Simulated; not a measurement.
# F6VHf, r2SCAN +U: a self-consistent calculation at fixed positions

Program: an electronic-structure code (development build), plane waves with its own PAW datasets. The cell is strained, with displaced atoms. It was generated, and needn't be a real material.

## Input

Lengths are in Å, energies in eV and positions fractional. Keys for the starting density, mixing and convergence are left out.

```yaml
crystal:
  lattice:
    - [0.096093, 4.128704, 3.831815]
    - [3.995378, 0.111558, 3.81635]
    - [4.019454, 4.137315, 0.087482]
  atoms:
    - { symbol: F, position: [0.236755, 0.238235, 0.762736] }
    - { symbol: F, position: [0.76202, 0.722049, 0.259293] }
    - { symbol: F, position: [0.749851, 0.243749, 0.252973] }
    - { symbol: F, position: [0.244471, 0.770004, 0.738082] }
    - { symbol: F, position: [0.230559, 0.779091, 0.238988] }
    - { symbol: F, position: [0.753845, 0.252366, 0.753136] }
    - { symbol: V, position: [0.493135, 0.506148, 0.501497] }
    - { symbol: Hf, position: [0.99567, 0.99105, 0.006584] }
kpoints:
  mp_grid: { grid: [4, 4, 4], shift: [0.0, 0.0, 0.0] }
magnetization:
  spin_polarized: true
scf:
  occupations: { method: gaussian, width: 0.012 }
hamiltonian:
  pseudopotentials: { kind: paw }
  xc: r2scan
  hubbard:
    projectors: all-electron-ortho-atomic
    sites: [{ species: V, l: d, u: 7.29, j: 0.66 }]
basis:
  ecutwfc: 500
```

## Result

- Free energy: -23518.4758 eV per cell, -2939.8095 eV per atom (its zero depends on the PAW datasets)
- Energy extrapolated to zero smearing: -23518.4758 eV per cell
- Valence electrons: 81
- k-points at the start of the run: 36
- Spin: collinear
- Total spin moment of the cell: about 3.0 μB

Electrons near each atom are the smooth valence density's integral over a sphere (radii in Å: F 0.96, V 1.40, Hf 1.40). The spheres may overlap, only waves up to 11 Å⁻¹ are summed, and the values aren't ionic charges. The spin moments are the program's own, from other spheres that don't overlap.

| Atom | Electrons | Spin moment, μB |
|---|---|---|
| F 1 | 6.91 | 0.01 |
| F 2 | 6.92 | 0.01 |
| F 3 | 6.83 | 0.01 |
| F 4 | 6.85 | 0.01 |
| F 5 | 6.83 | 0.00 |
| F 6 | 6.80 | 0.01 |
| V 7 | 12.66 | 2.07 |
| Hf 8 | 25.09 | 0.01 |

Eigenvalues of the Hubbard occupation matrices (spin up; spin down):

- V 7 3d: 0.07 0.10 0.99 0.99 1.00; 0.02 0.02 0.03 0.07 0.10

Long-wave Fourier components of the smooth valence density, as its integral over the cell times exp(-iG·r), in electrons:

| h k l | d, Å | Re | Im |
|---|---|---|---|
| 1 1 1 | 4.654 | 11.7 | 0.94 |
| 0 0 1 | 4.515 | 10.8 | -0.76 |
| 1 0 0 | 4.508 | 12.9 | 0.21 |
| 0 1 0 | 4.487 | 12.2 | 1.29 |
| 1 0 1 | 4.075 | 42.4 | -1.11 |
| 0 1 1 | 3.958 | 41.8 | -0.21 |
| 1 1 0 | 3.779 | 41.2 | -0.82 |
| 1 1 2 | 2.882 | 14.2 | -0.54 |
| 2 1 1 | 2.807 | 14.0 | 0.75 |
| 1 -1 0 | 2.798 | 14.1 | -3.30 |
| 1 2 1 | 2.758 | 13.8 | -1.54 |
| 0 1 -1 | 2.736 | 13.8 | -0.12 |
| 1 0 -1 | 2.709 | 13.6 | 1.13 |
| 2 1 2 | 2.476 | 6.76 | 0.13 |

This state isn't known to be the ground state.
